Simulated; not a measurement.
# F8Mn4, PBE: a self-consistent calculation at fixed positions

Program: an electronic-structure code (development build), plane waves with its own PAW datasets. The cell is strained, with displaced atoms. It was generated, and needn't be a real material.

## Input

Lengths are in Å, energies in eV and positions fractional. Keys for the starting density, mixing and convergence are left out.

```yaml
crystal:
  lattice:
    - [5.036873, -0.090895, 0.061933]
    - [-0.090895, 5.00218, -0.003739]
    - [0.063553, -0.003837, 5.13713]
  atoms:
    - { symbol: F, position: [0.199639, 0.208569, 0.620964] }
    - { symbol: F, position: [0.199764, 0.801557, 0.350405] }
    - { symbol: F, position: [0.785066, 0.801724, 0.602718] }
    - { symbol: F, position: [0.782691, 0.170868, 0.391349] }
    - { symbol: Mn, position: [0.996945, 0.008412, 0.999432] }
    - { symbol: Mn, position: [0.478486, 0.993956, 0.511147] }
    - { symbol: Mn, position: [0.97004, 0.500379, 0.507936] }
    - { symbol: Mn, position: [0.482588, 0.49762, 0.011505] }
    - { symbol: F, position: [0.323668, 0.295106, 0.297447] }
    - { symbol: F, position: [0.289651, 0.664694, 0.73577] }
    - { symbol: F, position: [0.716611, 0.708229, 0.287038] }
    - { symbol: F, position: [0.717523, 0.288772, 0.721297] }
kpoints:
  mp_grid: { grid: [4, 4, 4], shift: [0.5, 0.5, 0.0] }
magnetization:
  spin_polarized: false
scf:
  occupations: { method: fermi_dirac }
  lower_state_search: "off"
hamiltonian:
  pseudopotentials: { kind: paw }
  xc: pbe
basis:
  ecutwfc: 420
```

## Result

- Free energy: -22046.8051 eV per cell, -1837.2338 eV per atom (its zero depends on the PAW datasets)
- Energy extrapolated to zero smearing: -22046.3645 eV per cell
- Valence electrons: 116
- k-points at the start of the run: 32
- Spin: not polarised

Electrons near each atom are the smooth valence density's integral over a sphere (radii in Å: F 0.96, Mn 1.40). The spheres may overlap, only waves up to 11 Å⁻¹ are summed, and the values aren't ionic charges.

| Atom | Electrons |
|---|---|
| F 1 | 6.79 |
| F 2 | 6.75 |
| F 3 | 6.83 |
| F 4 | 6.81 |
| Mn 5 | 13.73 |
| Mn 6 | 15.49 |
| Mn 7 | 15.18 |
| Mn 8 | 14.40 |
| F 9 | 6.75 |
| F 10 | 6.72 |
| F 11 | 6.75 |
| F 12 | 6.74 |

Long-wave Fourier components of the smooth valence density, as its integral over the cell times exp(-iG·r), in electrons:

| h k l | d, Å | Re | Im |
|---|---|---|---|
| 0 0 1 | 5.136 | -23.5 | 0.02 |
| 1 0 0 | 5.033 | -0.41 | 0.47 |
| 0 1 0 | 5.000 | 0.49 | -0.73 |
| 1 0 1 | 3.640 | -2.78 | -2.08 |
| 1 -1 0 | 3.613 | 4.91 | 0.10 |
| 0 1 -1 | 3.584 | -6.89 | 1.40 |
| 0 1 1 | 3.581 | -2.02 | -1.28 |
| 1 0 -1 | 3.551 | -2.78 | -5.11 |
| 1 1 0 | 3.485 | 3.73 | 1.19 |
| 1 -1 1 | 2.981 | 33.4 | -4.15 |
| 1 -1 -1 | 2.930 | 39.8 | 11.2 |
| 1 1 1 | 2.906 | 42.0 | 6.07 |
| 1 1 -1 | 2.862 | 38.9 | -0.75 |
| 0 0 2 | 2.568 | 20.4 | -1.32 |

This state isn't known to be the ground state.
